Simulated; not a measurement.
# O9BaTa2Bi2, r2SCAN: a self-consistent calculation at fixed positions

Program: an electronic-structure code (development build), plane waves with its own PAW datasets. The cell is a known structure type with other elements put in, at an estimated volume, with no exact symmetry. It was generated, and needn't be a real material.

## Input

Lengths are in Å, energies in eV and positions fractional. Keys for the starting density, mixing and convergence are left out.

```yaml
crystal:
  lattice:
    - [0.0326607, 3.95116842, 0.02121118]
    - [3.97111891, 0.0326607, 0.03632356]
    - [1.88353995, 1.92280512, -13.0106962]
  atoms:
    - { symbol: O, position: [0.345497, 0.343444, 0.320261] }
    - { symbol: O, position: [0.663759, 0.658449, 0.679513] }
    - { symbol: Ba, position: [0.998934, 0.986222, 0.000405] }
    - { symbol: Ta, position: [0.414399, 0.414167, 0.175778] }
    - { symbol: Ta, position: [0.599505, 0.586928, 0.828682] }
    - { symbol: O, position: [0.504379, 0.510886, 0.001052] }
    - { symbol: O, position: [0.751146, 0.249368, 0.501034] }
    - { symbol: O, position: [0.245563, 0.757966, 0.499553] }
    - { symbol: O, position: [0.9213, 0.421986, 0.165924] }
    - { symbol: O, position: [0.424597, 0.926421, 0.156075] }
    - { symbol: O, position: [0.076809, 0.581435, 0.839432] }
    - { symbol: O, position: [0.595301, 0.079502, 0.842645] }
    - { symbol: Bi, position: [0.205825, 0.207369, 0.59445] }
    - { symbol: Bi, position: [0.795085, 0.80358, 0.400049] }
kpoints:
  mp_grid: { grid: [5, 5, 2], shift: [0.0, 0.0, 0.0] }
magnetization:
  spin_polarized: false
scf:
  occupations: { method: cold, width: 0.0558 }
  lower_state_search: "off"
hamiltonian:
  pseudopotentials: { kind: paw }
  xc: r2scan
basis:
  ecutwfc: 500
```

## Result

- Free energy: -55804.3544 eV per cell, -3986.0253 eV per atom (its zero depends on the PAW datasets)
- Energy extrapolated to zero smearing: -55804.3544 eV per cell
- Valence electrons: 120
- k-points at the start of the run: 26
- Spin: not polarised

Electrons near each atom are the smooth valence density's integral over a sphere (radii in Å: O 0.95, Ba 1.40, Ta 1.40, Bi 1.40). The spheres may overlap, only waves up to 11 Å⁻¹ are summed, and the values aren't ionic charges.

| Atom | Electrons |
|---|---|
| O 1 | 5.69 |
| O 2 | 5.65 |
| Ba 3 | 7.43 |
| Ta 4 | 11.78 |
| Ta 5 | 11.73 |
| O 6 | 5.71 |
| O 7 | 5.66 |
| O 8 | 5.65 |
| O 9 | 5.82 |
| O 10 | 5.81 |
| O 11 | 5.83 |
| O 12 | 5.81 |
| Bi 13 | 12.48 |
| Bi 14 | 12.45 |

Long-wave Fourier components of the smooth valence density, as its integral over the cell times exp(-iG·r), in electrons:

| h k l | d, Å | Re | Im |
|---|---|---|---|
| 0 0 1 | 13.037 | -0.92 | -0.66 |
| 0 0 2 | 6.519 | 4.05 | 0.58 |
| 0 0 3 | 4.346 | -22.2 | 1.36 |
| 0 1 0 | 3.936 | -13.6 | 0.60 |
| 0 1 1 | 3.914 | -13.6 | 1.11 |
| 1 0 0 | 3.912 | -13.5 | 1.56 |
| 1 0 1 | 3.900 | -14.1 | 1.72 |
| 0 1 -1 | 3.636 | -3.77 | 1.41 |
| 1 0 -1 | 3.611 | -3.27 | 0.14 |
| 0 1 2 | 3.587 | -3.22 | 0.70 |
| 1 0 2 | 3.582 | -5.90 | -0.49 |
| 0 0 4 | 3.259 | -13.4 | -0.58 |
| 0 1 -2 | 3.187 | 26.1 | 0.17 |
| 1 0 -2 | 3.165 | 25.0 | -1.46 |

This state isn't known to be the ground state.
